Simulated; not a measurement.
# LiPb, a composed functional: a self-consistent calculation at fixed positions

Program: an electronic-structure code (development build), plane waves with its own PAW datasets. The cell is a known structure type with other elements put in, then strained and with its atoms displaced. It was generated, and needn't be a real material.

## Input

Lengths are in Å, energies in eV and positions fractional. Keys for the starting density, mixing and convergence are left out.

```yaml
crystal:
  lattice:
    - [-0.001466, 2.660362, 2.672565]
    - [2.663772, -0.025736, 2.696835]
    - [2.632509, 2.653368, 0.005528]
  atoms:
    - { symbol: Li, position: [0.034389, 0.88402, 0.072015] }
    - { symbol: Pb, position: [0.567788, 0.491491, 0.465425] }
kpoints:
  mp_grid: { grid: [4, 4, 4], shift: [0, 0, 0] }
magnetization:
  spin_polarized: false
scf:
  occupations: { method: fermi_dirac }
hamiltonian:
  pseudopotentials: { kind: paw }
  xc:
    exchange: pbe
    correlation: pbe
    exx: { coeff: 0.188, omega: 0.285 }
basis:
  ecutwfc: 420
```

## Result

The hybrid ran on the mesh above. Its free energy and density were then corrected to a 6×6×6 mesh, by adding the change that a PBE run showed between the two meshes.

- Free energy: -12113.1938 eV per cell, -6056.5969 eV per atom (its zero depends on the PAW datasets)
- Valence electrons: 17
- k-points at the start of the run: 36
- Spin: not polarised

Electrons near each atom are the smooth valence density's integral over a sphere (radii in Å: Li 1.40, Pb 1.40). The spheres may overlap, only waves up to 11 Å⁻¹ are summed, and the values aren't ionic charges.

| Atom | Electrons |
|---|---|
| Li 1 | 3.24 |
| Pb 2 | 12.13 |

Long-wave Fourier components of the smooth valence density, as its integral over the cell times exp(-iG·r), in electrons:

| h k l | d, Å | Re | Im |
|---|---|---|---|
| 0 1 0 | 3.111 | -6.35 | 0.87 |
| 1 0 0 | 3.073 | -5.13 | 2.77 |
| 1 1 1 | 3.071 | -5.68 | 1.31 |
| 0 0 1 | 3.062 | -5.78 | -2.49 |
| 1 1 0 | 2.682 | 7.57 | -1.54 |
| 1 0 1 | 2.670 | 7.70 | -2.41 |
| 0 1 1 | 2.649 | 7.82 | 2.18 |
| 0 1 -1 | 1.899 | 4.37 | 0.69 |
| 1 2 1 | 1.895 | 4.84 | 0.62 |
| 1 -1 0 | 1.892 | 4.25 | -2.93 |
| 2 1 1 | 1.885 | 4.60 | -2.32 |
| 1 0 -1 | 1.874 | 4.40 | -1.93 |
| 1 1 2 | 1.869 | 5.07 | -0.31 |
| 1 2 0 | 1.625 | -2.21 | 2.11 |

This state isn't known to be the ground state.
